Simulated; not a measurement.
# Sb4Pr2Pd2, PBE: a self-consistent calculation at fixed positions

Program: an electronic-structure code (development build), plane waves with its own PAW datasets. The cell is strained, with displaced atoms. It was generated, and needn't be a real material.

## Input

Lengths are in Å, energies in eV and positions fractional. Keys for the starting density, mixing and convergence are left out.

```yaml
crystal:
  lattice:
    - [4.393789, -0.008887, 0.01686]
    - [-0.008887, 4.325107, -0.031666]
    - [0.036983, -0.069461, 9.647556]
  atoms:
    - { symbol: Sb, position: [0.771414, 0.231938, 0.506809] }
    - { symbol: Sb, position: [0.223284, 0.772006, 0.501844] }
    - { symbol: Sb, position: [0.240313, 0.228002, 0.651333] }
    - { symbol: Sb, position: [0.724736, 0.738421, 0.326935] }
    - { symbol: Pr, position: [0.261011, 0.271033, 0.258758], spin: 2.0 }
    - { symbol: Pr, position: [0.772264, 0.724056, 0.731136], spin: 2.0 }
    - { symbol: Pd, position: [0.756413, 0.20982, 0.006128], spin: 1.0 }
    - { symbol: Pd, position: [0.269183, 0.718255, 0.990861], spin: 1.0 }
kpoints:
  mp_grid: { grid: [4, 4, 2], shift: [0.5, 0.0, 0.0] }
magnetization:
  spin_polarized: true
scf:
  occupations: { method: fermi_dirac }
hamiltonian:
  pseudopotentials: { kind: paw }
  xc: pbe
basis:
  ecutwfc: 420
```

## Result

- Free energy: -53747.2610 eV per cell, -6718.4076 eV per atom (its zero depends on the PAW datasets)
- Energy extrapolated to zero smearing: -53747.0395 eV per cell
- Valence electrons: 122
- k-points at the start of the run: 16
- Spin: collinear
- Total spin moment of the cell: about 4.3 μB

Electrons near each atom are the smooth valence density's integral over a sphere (radii in Å: Sb 1.40, Pr 1.40, Pd 1.40). The spheres may overlap, only waves up to 11 Å⁻¹ are summed, and the values aren't ionic charges. The spin moments are the program's own, from other spheres that don't overlap.

| Atom | Electrons | Spin moment, μB |
|---|---|---|
| Sb 1 | 13.69 | 0.00 |
| Sb 2 | 13.72 | 0.00 |
| Sb 3 | 13.67 | 0.00 |
| Sb 4 | 13.41 | 0.00 |
| Pr 5 | 10.56 | 2.03 |
| Pr 6 | 10.61 | 2.02 |
| Pd 7 | 16.98 | -0.05 |
| Pd 8 | 16.98 | -0.05 |

Long-wave Fourier components of the smooth valence density, as its integral over the cell times exp(-iG·r), in electrons:

| h k l | d, Å | Re | Im |
|---|---|---|---|
| 0 0 1 | 9.647 | -10.5 | 0.02 |
| 0 0 2 | 4.823 | 25.4 | -3.33 |
| 1 0 0 | 4.394 | 1.78 | -0.01 |
| 0 1 0 | 4.325 | 1.84 | 0.22 |
| 1 0 1 | 4.010 | -0.31 | 4.56 |
| 1 0 -1 | 3.987 | -7.93 | -2.82 |
| 0 1 -1 | 3.968 | -4.22 | -0.59 |
| 0 1 1 | 3.925 | -0.23 | 2.32 |
| 1 0 2 | 3.260 | -9.15 | -4.35 |
| 0 1 -2 | 3.243 | 21.9 | 0.25 |
| 1 0 -2 | 3.236 | 13.4 | 0.54 |
| 0 0 3 | 3.216 | 27.4 | 6.44 |
| 0 1 2 | 3.197 | -12.3 | -4.27 |
| 1 -1 0 | 3.088 | -10.7 | 5.34 |

This state isn't known to be the ground state. An open f shell has many self-consistent states, and a run often ends in a higher one.
